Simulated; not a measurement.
# Ho3Au3Tl3, PBE: a self-consistent calculation at fixed positions

Program: an electronic-structure code (development build), plane waves with its own PAW datasets. The cell is a known structure type with other elements put in, then strained and with its atoms displaced. It was generated, and needn't be a real material.

## Input

Lengths are in Å, energies in eV and positions fractional. Keys for the starting density, mixing and convergence are left out.

```yaml
crystal:
  lattice:
    - [8.019602, 0.001817, 0.08623]
    - [-4.008228, 7.009793, -0.077016]
    - [0.041536, -0.018856, 3.874186]
  atoms:
    - { symbol: Ho, position: [0.561184, 0.008359, 0.46985] }
    - { symbol: Ho, position: [0.402574, 0.426271, 0.477927] }
    - { symbol: Ho, position: [0.985388, 0.575779, 0.546346] }
    - { symbol: Au, position: [0.338227, 0.658531, 0.047193] }
    - { symbol: Au, position: [0.638223, 0.319435, 0.013841] }
    - { symbol: Tl, position: [0.237215, 0.010306, 0.069797] }
    - { symbol: Tl, position: [0.770798, 0.749644, 0.991159] }
    - { symbol: Tl, position: [0.989654, 0.251126, 0.008546] }
    - { symbol: Au, position: [0.999251, 0.993807, 0.520242] }
kpoints:
  mp_grid: { grid: [3, 3, 5], shift: [0.5, 0.5, 0.0] }
magnetization:
  spin_polarized: false
scf:
  occupations: { method: fermi_dirac }
  lower_state_search: "off"
hamiltonian:
  pseudopotentials: { kind: paw }
  xc: pbe
basis:
  ecutwfc: 420
```

## Result

- Free energy: -107735.5730 eV per cell, -11970.6192 eV per atom (its zero depends on the PAW datasets)
- Energy extrapolated to zero smearing: -107734.5014 eV per cell
- Valence electrons: 159
- k-points at the start of the run: 23
- Spin: not polarised

Electrons near each atom are the smooth valence density's integral over a sphere (radii in Å: Ho 1.40, Au 1.40, Tl 1.40). The spheres may overlap, only waves up to 11 Å⁻¹ are summed, and the values aren't ionic charges.

| Atom | Electrons |
|---|---|
| Ho 1 | 18.93 |
| Ho 2 | 18.95 |
| Ho 3 | 18.90 |
| Au 4 | 17.89 |
| Au 5 | 17.90 |
| Tl 6 | 11.50 |
| Tl 7 | 11.43 |
| Tl 8 | 11.37 |
| Au 9 | 18.07 |

Long-wave Fourier components of the smooth valence density, as its integral over the cell times exp(-iG·r), in electrons:

| h k l | d, Å | Re | Im |
|---|---|---|---|
| 0 1 0 | 7.011 | -3.08 | -2.01 |
| 1 0 0 | 6.962 | -3.48 | -2.79 |
| 1 -1 0 | 6.959 | -0.43 | -3.28 |
| 1 1 0 | 4.039 | 12.7 | 14.8 |
| 1 -2 0 | 4.037 | 12.2 | 1.90 |
| 2 -1 0 | 4.009 | 22.8 | -14.0 |
| 0 0 1 | 3.873 | -7.24 | -7.90 |
| 0 2 0 | 3.505 | 23.6 | -3.67 |
| 2 0 0 | 3.481 | 27.8 | 7.15 |
| 2 -2 0 | 3.479 | 20.5 | 2.12 |
| 1 -1 1 | 3.419 | -1.14 | 1.19 |
| 1 0 1 | 3.405 | -13.7 | 14.3 |
| 0 1 -1 | 3.404 | -5.00 | 2.38 |
| 0 1 1 | 3.377 | -8.86 | -5.23 |

This state isn't known to be the ground state.
